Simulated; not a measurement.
# F10As2, PBE: a self-consistent calculation at fixed positions

Program: an electronic-structure code (development build), plane waves with its own PAW datasets. The cell is strained, with displaced atoms. It was generated, and needn't be a real material.

## Input

Lengths are in Å, energies in eV and positions fractional. Keys for the starting density, mixing and convergence are left out.

```yaml
crystal:
  lattice:
    - [2.858774, 4.961915, 0.012088]
    - [-2.933465, 5.005038, -0.037124]
    - [0.054695, -0.016065, 6.459068]
  atoms:
    - { symbol: F, position: [0.351657, 0.327102, 0.989044] }
    - { symbol: F, position: [0.640123, 0.675667, 0.483817] }
    - { symbol: F, position: [0.345569, 0.29152, 0.5086] }
    - { symbol: F, position: [0.672213, 0.672994, 0.030114] }
    - { symbol: F, position: [0.170836, 0.186123, 0.264256] }
    - { symbol: F, position: [0.768428, 0.357398, 0.758353] }
    - { symbol: F, position: [0.658954, 0.155737, 0.273778] }
    - { symbol: F, position: [0.870807, 0.760683, 0.723129] }
    - { symbol: F, position: [0.130754, 0.686759, 0.227025] }
    - { symbol: F, position: [0.326201, 0.807266, 0.757096] }
    - { symbol: As, position: [0.304481, 0.372305, 0.263203] }
    - { symbol: As, position: [0.646385, 0.696409, 0.755117] }
kpoints:
  mp_grid: { grid: [4, 4, 3], shift: [0.0, 0.0, 0.5] }
magnetization:
  spin_polarized: false
scf:
  occupations: { method: fermi_dirac }
  lower_state_search: "off"
hamiltonian:
  pseudopotentials: { kind: paw }
  xc: pbe
basis:
  ecutwfc: 420
```

## Result

- Free energy: -17789.6426 eV per cell, -1482.4702 eV per atom (its zero depends on the PAW datasets)
- Energy extrapolated to zero smearing: -17789.6426 eV per cell
- Valence electrons: 100
- k-points at the start of the run: 26
- Spin: not polarised

Electrons near each atom are the smooth valence density's integral over a sphere (radii in Å: F 0.96, As 1.40). The spheres may overlap, only waves up to 11 Å⁻¹ are summed, and the values aren't ionic charges.

| Atom | Electrons |
|---|---|
| F 1 | 6.72 |
| F 2 | 6.75 |
| F 3 | 6.83 |
| F 4 | 6.71 |
| F 5 | 6.86 |
| F 6 | 6.74 |
| F 7 | 6.70 |
| F 8 | 6.95 |
| F 9 | 6.80 |
| F 10 | 6.81 |
| As 11 | 17.91 |
| As 12 | 18.13 |

Long-wave Fourier components of the smooth valence density, as the integral over the cell of the density times exp(-iG·r), in electrons:

| h k l | d, Å | Re | Im |
|---|---|---|---|
| 0 0 1 | 6.458 | -1.81 | -1.07 |
| 0 1 0 | 5.040 | -20.8 | 4.11 |
| 1 1 0 | 4.983 | -19.5 | 2.20 |
| 1 0 0 | 4.975 | -19.9 | -1.07 |
| 0 1 -1 | 4.007 | 26.3 | 2.67 |
| 1 0 1 | 3.965 | -25.9 | -3.88 |
| 1 1 -1 | 3.954 | -25.8 | -2.99 |
| 0 1 1 | 3.941 | -30.2 | 2.11 |
| 1 1 1 | 3.936 | 29.8 | 2.22 |
| 1 0 -1 | 3.918 | 27.7 | 4.38 |
| 0 0 2 | 3.229 | -30.6 | 1.82 |
| 1 2 0 | 2.900 | 29.5 | -2.87 |
| 1 -1 0 | 2.896 | 27.9 | -1.28 |
| 2 1 0 | 2.863 | 27.9 | 5.96 |

This state isn't known to be the ground state.
